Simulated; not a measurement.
# As2In2O9Cs2, r2SCAN: a self-consistent calculation at fixed positions

Program: an electronic-structure code (development build), plane waves with its own PAW datasets. The cell is a known structure type with other elements put in, at an estimated volume. It was generated, and needn't be a real material.

## Input

Lengths are in Å, energies in eV and positions fractional. Keys for the starting density, mixing and convergence are left out.

```yaml
crystal:
  lattice:
    - [7.486866, 0.0, 0.0]
    - [-0.768901, 8.457024, 0.0]
    - [-1.630782, -1.697046, 4.639677]
  atoms:
    - { symbol: As, position: [0.8555, 0.2769, 0.1248] }
    - { symbol: As, position: [0.1445, 0.7231, 0.8752] }
    - { symbol: In, position: [0.7241, 0.4694, 0.6738] }
    - { symbol: In, position: [0.2759, 0.5306, 0.3262] }
    - { symbol: O, position: [0.79, 0.2812, 0.436] }
    - { symbol: O, position: [0.21, 0.7188, 0.564] }
    - { symbol: O, position: [0.772, 0.1098, 0.878] }
    - { symbol: O, position: [0.228, 0.8902, 0.122] }
    - { symbol: O, position: [0.762, 0.432, 0.041] }
    - { symbol: O, position: [0.238, 0.568, 0.959] }
    - { symbol: O, position: [0.913, 0.6721, 0.792] }
    - { symbol: O, position: [0.087, 0.3279, 0.208] }
    - { symbol: O, position: [0.5, 0.5, 0.5] }
    - { symbol: Cs, position: [0.7033, 0.8477, 0.2835] }
    - { symbol: Cs, position: [0.2967, 0.1523, 0.7165] }
kpoints:
  mp_grid: { grid: [3, 3, 4], shift: [0.0, 0.0, 0.5] }
magnetization:
  spin_polarized: false
scf:
  occupations: { method: fermi_dirac }
  lower_state_search: "off"
hamiltonian:
  pseudopotentials: { kind: paw }
  xc: r2scan
basis:
  ecutwfc: 500
```

## Result

- Free energy: -37438.6619 eV per cell, -2495.9108 eV per atom (its zero depends on the PAW datasets)
- Energy extrapolated to zero smearing: -37438.6619 eV per cell
- Valence electrons: 128
- k-points at the start of the run: 18
- Spin: not polarised

Electrons near each atom are the smooth valence density's integral over a sphere (radii in Å: As 1.40, In 1.40, O 0.95, Cs 1.40). The spheres may overlap, only waves up to 11 Å⁻¹ are summed, and the values aren't ionic charges.

| Atom | Electrons |
|---|---|
| As 1 | 17.58 |
| As 2 | 17.58 |
| In 3 | 12.78 |
| In 4 | 12.78 |
| O 5 | 5.78 |
| O 6 | 5.78 |
| O 7 | 5.98 |
| O 8 | 5.98 |
| O 9 | 5.92 |
| O 10 | 5.92 |
| O 11 | 5.96 |
| O 12 | 5.96 |
| O 13 | 6.08 |
| Cs 14 | 6.66 |
| Cs 15 | 6.66 |

Long-wave Fourier components of the smooth valence density, as its integral over the cell times exp(-iG·r), in electrons:

| h k l | d, Å | Re | Im |
|---|---|---|---|
| 0 1 0 | 7.942 | -34.2 | 0.00 |
| 1 0 0 | 6.963 | 18.3 | 0.00 |
| 1 -1 0 | 5.856 | -32.0 | 0.00 |
| 0 1 -1 | 4.786 | 22.0 | 0.00 |
| 1 1 0 | 4.778 | 30.8 | 0.00 |
| 1 0 -1 | 4.718 | 19.8 | 0.00 |
| 0 0 1 | 4.640 | 11.5 | 0.00 |
| 1 1 -1 | 4.497 | 10.8 | 0.00 |
| 0 2 0 | 3.971 | -8.85 | 0.00 |
| 1 -2 0 | 3.796 | -9.26 | 0.00 |
| 1 -1 -1 | 3.724 | -49.7 | 0.00 |
| 0 2 -1 | 3.712 | -37.2 | 0.00 |
| 1 -1 1 | 3.555 | 11.6 | 0.00 |
| 0 1 1 | 3.515 | -7.91 | 0.00 |

This state isn't known to be the ground state.
